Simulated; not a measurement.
# In4Pd2V2, a composed functional: a self-consistent calculation at fixed positions

Program: an electronic-structure code (development build), plane waves with its own PAW datasets. The cell is a known structure type with other elements put in, at an estimated volume. It was generated, and needn't be a real material.

## Input

Lengths are in Å, energies in eV and positions fractional. Keys for the starting density, mixing and convergence are left out.

```yaml
crystal:
  lattice:
    - [4.341269, 0.0, 0.0]
    - [2.170635, -5.126333, 0.0]
    - [0.0, 0.0, -6.988136]
  atoms:
    - { symbol: In, position: [0.36364, 0.27272, 0.94763] }
    - { symbol: In, position: [0.63636, 0.72728, 0.44763] }
    - { symbol: In, position: [0.63636, 0.72728, 0.05237] }
    - { symbol: In, position: [0.36364, 0.27272, 0.55237] }
    - { symbol: Pd, position: [0.78946, 0.42108, 0.75] }
    - { symbol: Pd, position: [0.21054, 0.57892, 0.25] }
    - { symbol: V, position: [0.07593, 0.84814, 0.75] }
    - { symbol: V, position: [0.92407, 0.15186, 0.25] }
kpoints:
  mp_grid: { grid: [5, 4, 3], shift: [0.0, 0.5, 0.0] }
magnetization:
  spin_polarized: false
scf:
  occupations: { method: gaussian, width: 0.074 }
  lower_state_search: "off"
hamiltonian:
  pseudopotentials: { kind: paw }
  xc: { exchange: slater, correlation: pbe }
basis:
  ecutwfc: 420
```

## Result

- Free energy: -40863.3376 eV per cell, -5107.9172 eV per atom (its zero depends on the PAW datasets)
- Energy extrapolated to zero smearing: -40863.3162 eV per cell
- Valence electrons: 114
- k-points at the start of the run: 20
- Spin: not polarised

Electrons near each atom are the smooth valence density's integral over a sphere (radii in Å: In 1.40, Pd 1.40, V 1.40). The spheres may overlap, only waves up to 11 Å⁻¹ are summed, and the values aren't ionic charges.

| Atom | Electrons |
|---|---|
| In 1 | 11.65 |
| In 2 | 11.65 |
| In 3 | 11.65 |
| In 4 | 11.65 |
| Pd 5 | 17.46 |
| Pd 6 | 17.46 |
| V 7 | 11.60 |
| V 8 | 11.60 |

Long-wave Fourier components of the smooth valence density, as its integral over the cell times exp(-iG·r), in electrons:

| h k l | d, Å | Re | Im |
|---|---|---|---|
| 0 1 0 | 5.126 | -20.4 | 0.00 |
| 0 1 1 | 4.133 | 9.33 | 0.00 |
| 0 1 -1 | 4.133 | -9.33 | 0.00 |
| 1 0 0 | 3.998 | -0.07 | 0.00 |
| 1 1 0 | 3.998 | -0.07 | 0.00 |
| 0 0 2 | 3.494 | -17.1 | 0.00 |
| 1 0 1 | 3.470 | -8.42 | 0.00 |
| 1 0 -1 | 3.470 | 8.42 | 0.00 |
| 1 1 1 | 3.470 | 8.42 | 0.00 |
| 1 1 -1 | 3.470 | -8.42 | 0.00 |
| 0 1 2 | 2.887 | 7.34 | 0.00 |
| 0 1 -2 | 2.887 | 7.34 | 0.00 |
| 1 2 0 | 2.685 | 10.7 | 0.00 |
| 1 -1 0 | 2.685 | 10.7 | 0.00 |

This state isn't known to be the ground state.
